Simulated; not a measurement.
# CdZr4As3, PBEsol: a self-consistent calculation at fixed positions

Program: an electronic-structure code (development build), plane waves with its own PAW datasets. The cell is a known structure type with other elements put in, at an estimated volume. It was generated, and needn't be a real material.

## Input

Lengths are in Å, energies in eV and positions fractional. Keys for the starting density, mixing and convergence are left out.

```yaml
crystal:
  lattice:
    - [4.10723, 0.0, 0.0]
    - [0.0, 4.10723, 0.0]
    - [0.0, 0.0, 10.195706]
  atoms:
    - { symbol: Cd, position: [0.0, 0.0, 0.5] }
    - { symbol: Zr, position: [0.0, 0.5, 0.15912] }
    - { symbol: Zr, position: [0.5, 0.0, 0.15912] }
    - { symbol: Zr, position: [0.0, 0.5, 0.84088] }
    - { symbol: Zr, position: [0.5, 0.0, 0.84088] }
    - { symbol: As, position: [0.5, 0.5, 0.29233] }
    - { symbol: As, position: [0.5, 0.5, 0.70767] }
    - { symbol: As, position: [0.0, 0.0, 0.0] }
kpoints:
  mp_grid: { grid: [5, 5, 2], shift: [0.0, 0.0, 0.0] }
magnetization:
  spin_polarized: false
scf:
  occupations: { method: fermi_dirac }
  lower_state_search: "off"
hamiltonian:
  pseudopotentials: { kind: paw }
  xc: pbesol
basis:
  ecutwfc: 420
```

## Result

- Free energy: -39138.0013 eV per cell, -4892.2502 eV per atom (its zero depends on the PAW datasets)
- Energy extrapolated to zero smearing: -39137.9232 eV per cell
- Valence electrons: 113
- k-points at the start of the run: 12
- Spin: not polarised

Electrons near each atom are the smooth valence density's integral over a sphere (radii in Å: Cd 1.40, Zr 1.40, As 1.40). The spheres may overlap, only waves up to 11 Å⁻¹ are summed, and the values aren't ionic charges.

| Atom | Electrons |
|---|---|
| Cd 1 | 18.51 |
| Zr 2 | 10.58 |
| Zr 3 | 10.58 |
| Zr 4 | 10.58 |
| Zr 5 | 10.58 |
| As 6 | 14.61 |
| As 7 | 14.61 |
| As 8 | 14.84 |

Long-wave Fourier components of the smooth valence density, as its integral over the cell times exp(-iG·r), in electrons:

| h k l | d, Å | Re | Im |
|---|---|---|---|
| 0 0 1 | 10.196 | 11.8 | 0.00 |
| 0 0 2 | 5.098 | -7.50 | 0.00 |
| 0 1 0 | 4.107 | 3.94 | 0.00 |
| 1 0 0 | 4.107 | 3.94 | 0.00 |
| 0 1 1 | 3.810 | 2.18 | 0.00 |
| 0 1 -1 | 3.810 | 2.18 | 0.00 |
| 1 0 1 | 3.810 | 2.18 | 0.00 |
| 1 0 -1 | 3.810 | 2.18 | 0.00 |
| 0 0 3 | 3.399 | -15.3 | 0.00 |
| 0 1 2 | 3.198 | 42.7 | 0.00 |
| 0 1 -2 | 3.198 | 42.7 | 0.00 |
| 1 0 2 | 3.198 | 42.7 | 0.00 |
| 1 0 -2 | 3.198 | 42.7 | 0.00 |
| 1 1 0 | 2.904 | 20.0 | 0.00 |

This state isn't known to be the ground state.
